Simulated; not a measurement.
# BRh3Dy, PBE: a self-consistent calculation at fixed positions

Program: an electronic-structure code (development build), plane waves with its own PAW datasets. The cell matches entry 1511092 of the Crystallography Open Database, at 1.001 times its volume per atom.

## Input

Lengths are in Å, energies in eV and positions fractional. Keys for the starting density, mixing and convergence are left out.

```yaml
crystal:
  lattice:
    - [4.16942427, 0.0, 0.0]
    - [0.0, 4.16942427, 0.0]
    - [0.0, 0.0, 4.16942427]
  atoms:
    - { symbol: B, position: [0.5, 0.5, 0.5] }
    - { symbol: Rh, position: [0.0, 0.5, 0.5] }
    - { symbol: Rh, position: [0.5, 0.0, 0.5] }
    - { symbol: Rh, position: [0.5, 0.5, 0.0] }
    - { symbol: Dy, position: [0.0, 0.0, 0.0] }
kpoints:
  mp_grid: { grid: [4, 4, 4], shift: [0.0, 0.0, 0.0] }
magnetization:
  spin_polarized: true
scf:
  occupations: { method: fermi_dirac }
hamiltonian:
  pseudopotentials: { kind: paw }
  xc: pbe
basis:
  ecutwfc: 420
```

## Result

- Free energy: -29973.5842 eV per cell, -5994.7168 eV per atom (its zero depends on the PAW datasets)
- Energy extrapolated to zero smearing: -29973.4617 eV per cell
- Valence electrons: 74
- k-points at the start of the run: 36 (the crystal's symmetry wasn't imposed)
- Spin: collinear
- Total spin moment of the cell: about 5.0 μB

Electrons near each atom are the smooth valence density's integral over a sphere (radii in Å: B 1.15, Rh 1.40, Dy 1.40). The spheres may overlap, only waves up to 11 Å⁻¹ are summed, and the values aren't ionic charges. The spin moments are the program's own, from other spheres that don't overlap.

| Atom | Electrons | Spin moment, μB |
|---|---|---|
| B 1 | 3.49 | 0.00 |
| Rh 2 | 16.50 | 0.05 |
| Rh 3 | 16.50 | 0.05 |
| Rh 4 | 16.50 | 0.05 |
| Dy 5 | 17.93 | 4.86 |

Long-wave Fourier components of the smooth valence density, as its integral over the cell times exp(-iG·r), in electrons:

| h k l | d, Å | Re | Im |
|---|---|---|---|
| 0 0 1 | 4.169 | 0.04 | 0.00 |
| 0 1 0 | 4.169 | 0.04 | 0.00 |
| 1 0 0 | 4.169 | 0.04 | 0.00 |
| 0 1 1 | 2.948 | 3.12 | 0.00 |
| 0 1 -1 | 2.948 | 3.12 | 0.00 |
| 1 0 1 | 2.948 | 3.12 | 0.00 |
| 1 0 -1 | 2.948 | 3.12 | 0.00 |
| 1 1 0 | 2.948 | 3.12 | 0.00 |
| 1 -1 0 | 2.948 | 3.12 | 0.00 |
| 1 1 1 | 2.407 | 35.2 | 0.00 |
| 1 1 -1 | 2.407 | 35.2 | 0.00 |
| 1 -1 1 | 2.407 | 35.2 | 0.00 |
| 1 -1 -1 | 2.407 | 35.2 | 0.00 |
| 0 0 2 | 2.085 | 30.8 | 0.00 |

This state isn't known to be the ground state. An open f shell has many self-consistent states, and a run often ends in a higher one.
